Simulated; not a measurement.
# Li5O6Re, r2SCAN: a self-consistent calculation at fixed positions

Program: an electronic-structure code (development build), plane waves with its own PAW datasets. The cell matches entry 1535231 of the Crystallography Open Database, at 1.006 times its volume per atom.

## Input

Lengths are in Å, energies in eV and positions fractional. Keys for the starting density, mixing and convergence are left out.

```yaml
crystal:
  lattice:
    - [2.53873847, 4.37400006, 0.0]
    - [2.53873847, -4.37400006, 0.0]
    - [1.74318793, 0.0, -4.72766714]
  atoms:
    - { symbol: Li, position: [0.6686, 0.3314, 0.0] }
    - { symbol: Li, position: [0.3314, 0.6686, 0.0] }
    - { symbol: Li, position: [0.8238, 0.1762, 0.5] }
    - { symbol: Li, position: [0.1762, 0.8238, 0.5] }
    - { symbol: O, position: [0.6184, 0.9228, 0.2361] }
    - { symbol: O, position: [0.0772, 0.3816, 0.7639] }
    - { symbol: O, position: [0.3816, 0.0772, 0.7639] }
    - { symbol: O, position: [0.9228, 0.6184, 0.2361] }
    - { symbol: O, position: [0.7756, 0.7756, 0.7723] }
    - { symbol: O, position: [0.2244, 0.2244, 0.2277] }
    - { symbol: Li, position: [0.5, 0.5, 0.5] }
    - { symbol: Re, position: [0.0, 0.0, 0.0] }
kpoints:
  mp_grid: { grid: [4, 4, 4], shift: [0.0, 0.0, 0.5] }
magnetization:
  spin_polarized: false
scf:
  occupations: { method: fermi_dirac, width: 0.1429 }
  lower_state_search: "off"
hamiltonian:
  pseudopotentials: { kind: paw }
  xc: r2scan
basis:
  ecutwfc: 500
```

## Result

- Free energy: -15328.0846 eV per cell, -1277.3404 eV per atom (its zero depends on the PAW datasets)
- Energy extrapolated to zero smearing: -15328.0845 eV per cell
- Valence electrons: 66
- k-points at the start of the run: 20
- Spin: not polarised

Electrons near each atom are the smooth valence density's integral over a sphere (radii in Å: Li 1.40, O 0.95, Re 1.40). The spheres may overlap, only waves up to 11 Å⁻¹ are summed, and the values aren't ionic charges.

| Atom | Electrons |
|---|---|
| Li 1 | 3.53 |
| Li 2 | 3.53 |
| Li 3 | 3.37 |
| Li 4 | 3.37 |
| O 5 | 5.79 |
| O 6 | 5.79 |
| O 7 | 5.79 |
| O 8 | 5.79 |
| O 9 | 5.78 |
| O 10 | 5.78 |
| Li 11 | 3.43 |
| Re 12 | 14.94 |

Long-wave Fourier components of the smooth valence density, as its integral over the cell times exp(-iG·r), in electrons:

| h k l | d, Å | Re | Im |
|---|---|---|---|
| 0 0 1 | 4.728 | 12.2 | 0.00 |
| 1 -1 0 | 4.374 | 11.3 | 0.00 |
| 0 1 0 | 4.184 | 11.2 | 0.00 |
| 1 0 0 | 4.184 | 11.2 | 0.00 |
| 0 1 1 | 3.749 | 9.74 | 0.00 |
| 1 0 1 | 3.749 | 9.74 | 0.00 |
| 1 -1 1 | 3.211 | 7.53 | 0.00 |
| 1 -1 -1 | 3.211 | 7.53 | 0.00 |
| 0 1 -1 | 2.746 | 4.48 | 0.00 |
| 1 0 -1 | 2.746 | 4.48 | 0.00 |
| 1 1 1 | 2.503 | 3.87 | 0.00 |
| 1 -2 0 | 2.487 | 4.01 | 0.00 |
| 2 -1 0 | 2.487 | 4.01 | 0.00 |
| 0 1 2 | 2.393 | 1.35 | 0.00 |

This state isn't known to be the ground state.
